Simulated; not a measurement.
# O8Bi4I2Er2, PBE: a self-consistent calculation at fixed positions

Program: an electronic-structure code (development build), plane waves with its own PAW datasets. The cell is a slab in vacuum. It was generated, and needn't be a real material.

## Input

Lengths are in Å, energies in eV and positions fractional. Keys for the starting density, mixing and convergence are left out.

```yaml
crystal:
  lattice:
    - [3.776744, 0.0, 0.0]
    - [0.011862, -3.789726, 0.0]
    - [0.0, 0.0, 26.926246]
  atoms:
    - { symbol: O, position: [0.484311, 0.953551, 0.264389] }
    - { symbol: O, position: [0.461001, 0.836845, 0.609975] }
    - { symbol: O, position: [0.994715, 0.464207, 0.258124] }
    - { symbol: O, position: [0.974307, 0.381301, 0.608789] }
    - { symbol: O, position: [0.475059, 0.966006, 0.168721] }
    - { symbol: O, position: [0.455842, 0.902158, 0.507027] }
    - { symbol: O, position: [0.988133, 0.442196, 0.163279] }
    - { symbol: O, position: [0.973735, 0.406622, 0.508118] }
    - { symbol: Bi, position: [0.515404, 0.428062, 0.297908] }
    - { symbol: Bi, position: [0.49327, 0.386142, 0.646339] }
    - { symbol: Bi, position: [0.505048, 0.492089, 0.124464] }
    - { symbol: Bi, position: [0.461146, 0.424207, 0.463435] }
    - { symbol: I, position: [0.998151, 0.999695, 0.033386] }
    - { symbol: I, position: [0.958158, 0.933076, 0.379751] }
    - { symbol: Er, position: [0.946142, 0.967645, 0.212561] }
    - { symbol: Er, position: [0.97084, 0.930238, 0.552874] }
kpoints:
  mp_grid: { grid: [5, 5, 1], shift: [0.5, 0.5, 0.0] }
magnetization:
  spin_polarized: false
scf:
  occupations: { method: fermi_dirac }
  lower_state_search: "off"
hamiltonian:
  pseudopotentials: { kind: paw }
  xc: pbe
basis:
  ecutwfc: 420
```

## Result

- Free energy: -93328.2827 eV per cell, -5833.0177 eV per atom (its zero depends on the PAW datasets)
- Energy extrapolated to zero smearing: -93327.6617 eV per cell
- Valence electrons: 186
- k-points at the start of the run: 13
- Spin: not polarised

Electrons near each atom are the smooth valence density's integral over a sphere (radii in Å: O 0.95, Bi 1.40, I 1.40, Er 1.40). The spheres may overlap, only waves up to 11 Å⁻¹ are summed, and the values aren't ionic charges.

| Atom | Electrons |
|---|---|
| O 1 | 5.81 |
| O 2 | 5.76 |
| O 3 | 5.77 |
| O 4 | 5.74 |
| O 5 | 5.75 |
| O 6 | 5.74 |
| O 7 | 5.75 |
| O 8 | 5.74 |
| Bi 9 | 13.04 |
| Bi 10 | 13.06 |
| Bi 11 | 12.83 |
| Bi 12 | 12.78 |
| I 13 | 15.01 |
| I 14 | 15.16 |
| Er 15 | 20.30 |
| Er 16 | 20.20 |

Long-wave Fourier components of the smooth valence density, as its integral over the cell times exp(-iG·r), in electrons:

| h k l | d, Å | Re | Im |
|---|---|---|---|
| 0 0 1 | 26.926 | -44.7 | -59.6 |
| 0 0 2 | 13.463 | 7.81 | -48.2 |
| 0 0 3 | 8.975 | -13.5 | 30.0 |
| 0 0 4 | 6.732 | 5.76 | -8.08 |
| 0 0 5 | 5.385 | 15.2 | -8.70 |
| 0 0 6 | 4.488 | 9.03 | -9.45 |
| 0 0 7 | 3.847 | -5.43 | -3.66 |
| 0 1 0 | 3.790 | 19.1 | 0.51 |
| 1 0 0 | 3.777 | 17.7 | 8.53 |
| 0 1 1 | 3.753 | 5.65 | -12.3 |
| 0 1 -1 | 3.753 | -0.70 | 8.87 |
| 1 0 1 | 3.740 | 9.51 | -10.4 |
| 1 0 -1 | 3.740 | -4.41 | 9.32 |
| 0 1 2 | 3.648 | 8.32 | 2.91 |

This state isn't known to be the ground state.
